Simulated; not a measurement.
# Ti2F10Ce2, PBE +U: a self-consistent calculation at fixed positions

Program: an electronic-structure code (development build), plane waves with its own PAW datasets. The cell is a known structure type with other elements put in, at an estimated volume. It was generated, and needn't be a real material.

## Input

Lengths are in Å, energies in eV and positions fractional. Keys for the starting density, mixing and convergence are left out.

```yaml
crystal:
  lattice:
    - [2.926018, 3.332039, 3.509291]
    - [2.926018, -3.332039, 3.509291]
    - [3.296714, 0.0, -7.018583]
  atoms:
    - { symbol: Ti, position: [0.0, 0.0, 0.0] }
    - { symbol: Ti, position: [0.0, 0.0, 0.5] }
    - { symbol: F, position: [0.9096, 0.0904, 0.75] }
    - { symbol: F, position: [0.0904, 0.9096, 0.25] }
    - { symbol: F, position: [0.7118, 0.3104, 0.4691] }
    - { symbol: F, position: [0.6896, 0.2882, 0.0309] }
    - { symbol: F, position: [0.2882, 0.6896, 0.5309] }
    - { symbol: F, position: [0.3104, 0.7118, 0.9691] }
    - { symbol: F, position: [0.7505, 0.7917, 0.3818] }
    - { symbol: F, position: [0.2083, 0.2495, 0.1182] }
    - { symbol: F, position: [0.2495, 0.2083, 0.6182] }
    - { symbol: F, position: [0.7917, 0.7505, 0.8818] }
    - { symbol: Ce, position: [0.5418, 0.4582, 0.75] }
    - { symbol: Ce, position: [0.4582, 0.5418, 0.25] }
kpoints:
  mp_grid: { grid: [4, 4, 3], shift: [0.0, 0.0, 0.5] }
magnetization:
  spin_polarized: false
scf:
  occupations: { method: fermi_dirac, width: 0.0248 }
hamiltonian:
  pseudopotentials: { kind: paw }
  xc: pbe
  hubbard:
    projectors: all-electron-ortho-atomic
    sites:
      - { species: Ce, l: f, u: 4.48, j: 0.58 }
      - { species: Ti, l: d, u: 1.91, j: 0.57 }
basis:
  ecutwfc: 420
```

## Result

- Free energy: -26245.7776 eV per cell, -1874.6984 eV per atom (its zero depends on the PAW datasets)
- Energy extrapolated to zero smearing: -26245.7318 eV per cell
- Valence electrons: 118
- k-points at the start of the run: 17
- Spin: not polarised

Electrons near each atom are the smooth valence density's integral over a sphere (radii in Å: Ti 1.40, F 0.96, Ce 1.40). The spheres may overlap, only waves up to 11 Å⁻¹ are summed, and the values aren't ionic charges.

| Atom | Electrons |
|---|---|
| Ti 1 | 11.74 |
| Ti 2 | 11.74 |
| F 3 | 6.78 |
| F 4 | 6.78 |
| F 5 | 6.77 |
| F 6 | 6.77 |
| F 7 | 6.77 |
| F 8 | 6.77 |
| F 9 | 6.78 |
| F 10 | 6.78 |
| F 11 | 6.78 |
| F 12 | 6.78 |
| Ce 13 | 9.47 |
| Ce 14 | 9.47 |

Eigenvalues of the Hubbard occupation matrices (for one spin):

- Ti 1 3d: 0.13 0.13 0.17 0.28 0.55
- Ti 2 3d: 0.13 0.13 0.17 0.28 0.55
- Ce 13 4f: 0.00 0.01 0.01 0.01 0.02 0.02 0.65
- Ce 14 4f: 0.00 0.01 0.01 0.01 0.02 0.02 0.65

Long-wave Fourier components of the smooth valence density, as its integral over the cell times exp(-iG·r), in electrons:

| h k l | d, Å | Re | Im |
|---|---|---|---|
| 1 0 0 | 5.192 | 9.91 | 0.00 |
| 0 1 0 | 5.192 | 9.91 | 0.00 |
| 0 1 -1 | 4.833 | -6.74 | 0.00 |
| 1 0 -1 | 4.833 | 6.74 | 0.00 |
| 1 1 0 | 4.140 | 44.7 | 0.00 |
| 0 1 1 | 3.730 | 4.38 | 0.00 |
| 1 0 1 | 3.730 | -4.38 | 0.00 |
| 0 0 2 | 3.513 | 16.5 | 0.00 |
| 1 1 -2 | 3.509 | 17.3 | 0.00 |
| 1 0 -2 | 3.351 | 33.3 | 0.00 |
| 0 1 -2 | 3.351 | 33.3 | 0.00 |
| 1 -1 0 | 3.332 | 33.7 | 0.00 |
| 1 -1 1 | 3.011 | -3.82 | 0.00 |
| 1 -1 -1 | 3.011 | 3.82 | 0.00 |

This state isn't known to be the ground state.
